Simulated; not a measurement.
# Hg4Al4S8, a composed functional: a self-consistent calculation at fixed positions

Program: an electronic-structure code (development build), plane waves with its own PAW datasets. The cell is a known structure type with other elements put in, at an estimated volume. It was generated, and needn't be a real material.

## Input

Lengths are in Å, energies in eV and positions fractional. Keys for the starting density, mixing and convergence are left out.

```yaml
crystal:
  lattice:
    - [3.883711, 0.0, 0.0]
    - [0.0, 13.27019, 0.0]
    - [0.0, 0.0, 6.755281]
  atoms:
    - { symbol: Hg, position: [0.0, 0.35912, 0.57091] }
    - { symbol: Hg, position: [0.0, 0.64088, 0.07091] }
    - { symbol: Hg, position: [0.0, 0.14896, 0.23694] }
    - { symbol: Hg, position: [0.0, 0.85104, 0.73694] }
    - { symbol: Al, position: [0.5, 0.39795, 0.0728] }
    - { symbol: Al, position: [0.5, 0.60205, 0.5728] }
    - { symbol: Al, position: [0.5, 0.109, 0.74947] }
    - { symbol: Al, position: [0.5, 0.891, 0.24947] }
    - { symbol: S, position: [0.0, 0.5164, 0.2971] }
    - { symbol: S, position: [0.0, 0.4836, 0.7971] }
    - { symbol: S, position: [0.0, 0.2372, 0.9681] }
    - { symbol: S, position: [0.0, 0.7628, 0.4681] }
    - { symbol: S, position: [0.5, 0.278, 0.4599] }
    - { symbol: S, position: [0.5, 0.722, 0.9599] }
    - { symbol: S, position: [0.0, 0.0318, 0.459] }
    - { symbol: S, position: [0.0, 0.9682, 0.959] }
kpoints:
  mp_grid: { grid: [5, 2, 3], shift: [0.5, 0.0, 0.0] }
magnetization:
  spin_polarized: false
scf:
  occupations: { method: fermi_dirac }
  lower_state_search: "off"
hamiltonian:
  pseudopotentials: { kind: paw }
  xc: { exchange: b88, correlation: pbe }
basis:
  ecutwfc: 420
```

## Result

- Free energy: -64823.6232 eV per cell, -4051.4764 eV per atom (its zero depends on the PAW datasets)
- Energy extrapolated to zero smearing: -64823.5737 eV per cell
- Valence electrons: 140
- k-points at the start of the run: 12
- Spin: not polarised

Electrons near each atom are the smooth valence density's integral over a sphere (radii in Å: Hg 1.40, Al 1.40, S 1.32). The spheres may overlap, only waves up to 11 Å⁻¹ are summed, and the values aren't ionic charges.

| Atom | Electrons |
|---|---|
| Hg 1 | 18.94 |
| Hg 2 | 18.94 |
| Hg 3 | 19.01 |
| Hg 4 | 19.01 |
| Al 5 | 1.52 |
| Al 6 | 1.52 |
| Al 7 | 1.51 |
| Al 8 | 1.51 |
| S 9 | 5.40 |
| S 10 | 5.40 |
| S 11 | 5.45 |
| S 12 | 5.45 |
| S 13 | 5.46 |
| S 14 | 5.46 |
| S 15 | 5.46 |
| S 16 | 5.46 |

Long-wave Fourier components of the smooth valence density, as its integral over the cell times exp(-iG·r), in electrons:

| h k l | d, Å | Re | Im |
|---|---|---|---|
| 0 1 0 | 13.270 | -2.97 | 0.00 |
| 0 2 0 | 6.635 | -16.0 | 0.00 |
| 0 1 1 | 6.020 | -15.0 | 21.5 |
| 0 1 -1 | 6.020 | 15.0 | 21.5 |
| 0 2 1 | 4.734 | -42.1 | -29.3 |
| 0 2 -1 | 4.734 | 42.1 | -29.3 |
| 0 3 0 | 4.423 | -1.05 | 0.00 |
| 1 0 0 | 3.884 | 70.1 | 0.00 |
| 1 1 0 | 3.727 | 0.58 | 0.00 |
| 1 -1 0 | 3.727 | 0.58 | 0.00 |
| 0 3 1 | 3.701 | -1.56 | 14.0 |
| 0 3 -1 | 3.701 | 1.56 | 14.0 |
| 0 0 2 | 3.378 | 1.37 | -14.5 |
| 1 2 0 | 3.352 | -2.35 | 0.00 |

This state isn't known to be the ground state.
